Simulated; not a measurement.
# Cs2YCl6Na, a composed functional: a self-consistent calculation at fixed positions

Program: an electronic-structure code (development build), plane waves with its own PAW datasets. The cell is strained, with displaced atoms. It was generated, and needn't be a real material.

## Input

Lengths are in Å, energies in eV and positions fractional. Keys for the starting density, mixing and convergence are left out.

```yaml
crystal:
  lattice:
    - [-0.012244, 5.198893, 5.176613]
    - [5.264185, -0.027053, 5.191422]
    - [5.243691, 5.193207, -0.006558]
  atoms:
    - { symbol: Cs, position: [0.247065, 0.233021, 0.25217] }
    - { symbol: Cs, position: [0.762425, 0.72823, 0.760952] }
    - { symbol: "Y", position: [0.997091, 0.009972, 0.009591] }
    - { symbol: Cl, position: [0.764869, 0.239377, 0.250195] }
    - { symbol: Cl, position: [0.245247, 0.757789, 0.228868] }
    - { symbol: Cl, position: [0.260963, 0.759494, 0.747115] }
    - { symbol: Cl, position: [0.773441, 0.252146, 0.742486] }
    - { symbol: Cl, position: [0.26258, 0.212404, 0.758001] }
    - { symbol: Cl, position: [0.765793, 0.77126, 0.216836] }
    - { symbol: Na, position: [0.497346, 0.485556, 0.525282] }
kpoints:
  mp_grid: { grid: [3, 3, 3], shift: [0.5, 0.0, 0.0] }
magnetization:
  spin_polarized: false
scf:
  occupations: { method: fermi_dirac }
  lower_state_search: "off"
hamiltonian:
  pseudopotentials: { kind: paw }
  xc: { exchange: { slater: 0.55, rpbe: 0.45 }, correlation: pbe }
basis:
  ecutwfc: 420
```

## Result

- Free energy: -22669.9708 eV per cell, -2266.9971 eV per atom (its zero depends on the PAW datasets)
- Energy extrapolated to zero smearing: -22669.9708 eV per cell
- Valence electrons: 80
- k-points at the start of the run: 14
- Spin: not polarised

Electrons near each atom are the smooth valence density's integral over a sphere (radii in Å: Cs 1.40, Y 1.40, Cl 1.28, Na 1.40). The spheres may overlap, only waves up to 11 Å⁻¹ are summed, and the values aren't ionic charges.

| Atom | Electrons |
|---|---|
| Cs 1 | 6.67 |
| Cs 2 | 6.67 |
| Y 3 | 9.16 |
| Cl 4 | 6.26 |
| Cl 5 | 6.27 |
| Cl 6 | 6.22 |
| Cl 7 | 6.25 |
| Cl 8 | 6.28 |
| Cl 9 | 6.26 |
| Na 10 | 8.35 |

Long-wave Fourier components of the smooth valence density, as its integral over the cell times exp(-iG·r), in electrons:

| h k l | d, Å | Re | Im |
|---|---|---|---|
| 0 1 0 | 6.050 | 3.65 | -1.14 |
| 1 0 0 | 6.027 | 2.60 | -0.12 |
| 0 0 1 | 6.019 | 3.02 | 0.96 |
| 1 1 1 | 6.008 | 2.44 | -0.46 |
| 0 1 1 | 5.260 | 15.1 | -0.51 |
| 1 0 1 | 5.210 | 15.3 | -1.91 |
| 1 1 0 | 5.187 | 15.4 | -2.09 |
| 1 -1 0 | 3.713 | 12.8 | -1.52 |
| 1 2 1 | 3.696 | 13.1 | 0.15 |
| 1 0 -1 | 3.691 | 13.0 | 2.85 |
| 1 1 2 | 3.690 | 12.8 | -1.69 |
| 0 1 -1 | 3.683 | 13.1 | 4.43 |
| 2 1 1 | 3.668 | 13.0 | -1.03 |
| 0 2 1 | 3.173 | -0.43 | -0.90 |

This state isn't known to be the ground state.
